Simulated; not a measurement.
# Cs2Be2Nd2S6, r2SCAN: a self-consistent calculation at fixed positions

Program: an electronic-structure code (development build), plane waves with its own PAW datasets. The cell is a known structure type with other elements put in, then strained and with its atoms displaced. It was generated, and needn't be a real material.

## Input

Lengths are in Å, energies in eV and positions fractional. Keys for the starting density, mixing and convergence are left out.

```yaml
crystal:
  lattice:
    - [4.159126, -9.8e-05, -0.000537]
    - [2.079744, -7.719997, 0.001572]
    - [0.001377, 0.002539, -10.647161]
  atoms:
    - { symbol: Cs, position: [0.806045, 0.521373, 0.740622] }
    - { symbol: Cs, position: [0.280325, 0.44753, 0.237026] }
    - { symbol: Be, position: [0.531141, 0.096322, 0.771153] }
    - { symbol: Be, position: [0.615592, 0.873683, 0.240653] }
    - { symbol: Nd, position: [0.960375, 0.993285, 0.980538] }
    - { symbol: Nd, position: [0.969585, 0.004539, 0.484155] }
    - { symbol: S, position: [0.074957, 0.865782, 0.750961] }
    - { symbol: S, position: [0.898497, 0.118413, 0.254505] }
    - { symbol: S, position: [0.418352, 0.221033, 0.959939] }
    - { symbol: S, position: [0.702878, 0.75649, 0.464069] }
    - { symbol: S, position: [0.662518, 0.736837, 0.033203] }
    - { symbol: S, position: [0.364769, 0.221544, 0.532319] }
kpoints:
  mp_grid: { grid: [5, 3, 2], shift: [0.0, 0.5, 0.0] }
magnetization:
  spin_polarized: false
scf:
  occupations: { method: fermi_dirac, width: 0.1002 }
  lower_state_search: standard
hamiltonian:
  pseudopotentials: { kind: paw }
  xc: r2scan
basis:
  ecutwfc: 500
```

## Result

- Free energy: -31694.1053 eV per cell, -2641.1754 eV per atom (its zero depends on the PAW datasets)
- Energy extrapolated to zero smearing: -31693.7627 eV per cell
- Valence electrons: 86
- k-points at the start of the run: 16
- Spin: not polarised

Electrons near each atom are the smooth valence density's integral over a sphere (radii in Å: Cs 1.40, Be 1.31, Nd 1.40, S 1.32). The spheres may overlap, only waves up to 11 Å⁻¹ are summed, and the values aren't ionic charges.

| Atom | Electrons |
|---|---|
| Cs 1 | 6.69 |
| Cs 2 | 6.70 |
| Be 3 | 1.33 |
| Be 4 | 1.19 |
| Nd 5 | 11.60 |
| Nd 6 | 11.60 |
| S 7 | 5.30 |
| S 8 | 5.33 |
| S 9 | 5.40 |
| S 10 | 5.31 |
| S 11 | 5.26 |
| S 12 | 5.31 |

Long-wave Fourier components of the smooth valence density, as its integral over the cell times exp(-iG·r), in electrons:

| h k l | d, Å | Re | Im |
|---|---|---|---|
| 0 0 1 | 10.647 | 0.28 | 0.39 |
| 0 1 0 | 7.720 | 21.5 | -0.45 |
| 0 1 -1 | 6.251 | 3.57 | 0.54 |
| 0 1 1 | 6.248 | -4.85 | 1.00 |
| 0 0 2 | 5.324 | 14.1 | 4.05 |
| 0 1 -2 | 4.384 | 21.7 | -5.33 |
| 0 1 2 | 4.382 | 22.3 | 7.08 |
| 1 1 0 | 4.016 | 7.52 | 7.85 |
| 1 0 0 | 4.016 | 13.9 | 7.22 |
| 0 2 0 | 3.860 | 10.5 | -1.19 |
| 1 0 1 | 3.758 | -3.77 | 2.47 |
| 1 1 1 | 3.758 | 4.99 | 0.24 |
| 1 1 -1 | 3.757 | -2.96 | 2.46 |
| 1 0 -1 | 3.757 | -0.22 | -1.50 |

This state isn't known to be the ground state.
